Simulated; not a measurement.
# Ga2O6La2, LDA: a self-consistent calculation at fixed positions

Program: an electronic-structure code (development build), plane waves with its own PAW datasets. The cell is a slab in vacuum. It was generated, and needn't be a real material.

## Input

Lengths are in Å, energies in eV and positions fractional. Keys for the starting density, mixing and convergence are left out.

```yaml
crystal:
  lattice:
    - [5.727698, 0.0, 0.0]
    - [-0.30703, 7.963963, 0.0]
    - [0.0, 0.0, 20.67312658]
  atoms:
    - { symbol: Ga, position: [0.859851, 0.865592, 0.4685195] }
    - { symbol: Ga, position: [0.87166, 0.379753, 0.47412967] }
    - { symbol: O, position: [0.071765, 0.397021, 0.54691773] }
    - { symbol: O, position: [0.633608, 0.848132, 0.54518959] }
    - { symbol: O, position: [0.876761, 0.611466, 0.45308227] }
    - { symbol: O, position: [0.139013, 0.825049, 0.52956759] }
    - { symbol: O, position: [0.576455, 0.4036, 0.53805101] }
    - { symbol: O, position: [0.875325, 0.120271, 0.47832862] }
    - { symbol: La, position: [0.357726, 0.113884, 0.46888546] }
    - { symbol: La, position: [0.360773, 0.594054, 0.47183944] }
kpoints:
  mp_grid: { grid: [3, 3, 1], shift: [0.5, 0.5, 0.0] }
magnetization:
  spin_polarized: false
scf:
  occupations: { method: fermi_dirac }
hamiltonian:
  pseudopotentials: { kind: paw }
  xc: lda
basis:
  ecutwfc: 420
```

## Result

- Free energy: -22891.7221 eV per cell, -2289.1722 eV per atom (its zero depends on the PAW datasets)
- Energy extrapolated to zero smearing: -22891.6367 eV per cell
- Valence electrons: 84
- k-points at the start of the run: 5
- Spin: not polarised

Electrons near each atom are the smooth valence density's integral over a sphere (radii in Å: Ga 1.40, O 0.95, La 1.40). The spheres may overlap, only waves up to 11 Å⁻¹ are summed, and the values aren't ionic charges.

| Atom | Electrons |
|---|---|
| Ga 1 | 12.18 |
| Ga 2 | 12.53 |
| O 3 | 5.40 |
| O 4 | 5.33 |
| O 5 | 5.55 |
| O 6 | 5.39 |
| O 7 | 5.40 |
| O 8 | 5.48 |
| La 9 | 7.98 |
| La 10 | 8.11 |

Long-wave Fourier components of the smooth valence density, as its integral over the cell times exp(-iG·r), in electrons:

| h k l | d, Å | Re | Im |
|---|---|---|---|
| 0 0 1 | 20.673 | -81.1 | -4.72 |
| 0 0 2 | 10.337 | 72.8 | 8.85 |
| 0 1 0 | 7.964 | -5.29 | 2.89 |
| 0 1 1 | 7.432 | 5.24 | -3.13 |
| 0 1 -1 | 7.432 | 4.67 | -2.22 |
| 0 0 3 | 6.891 | -60.6 | -12.0 |
| 0 1 2 | 6.309 | -4.50 | 2.94 |
| 0 1 -2 | 6.309 | -3.57 | 1.17 |
| 1 0 0 | 5.723 | 13.5 | 13.2 |
| 1 0 1 | 5.516 | -10.8 | -15.7 |
| 1 0 -1 | 5.516 | -15.6 | -10.0 |
| 0 1 3 | 5.211 | 3.12 | -2.40 |
| 0 1 -3 | 5.211 | 2.23 | 0.14 |
| 0 0 4 | 5.168 | 46.1 | 14.2 |

This state isn't known to be the ground state.
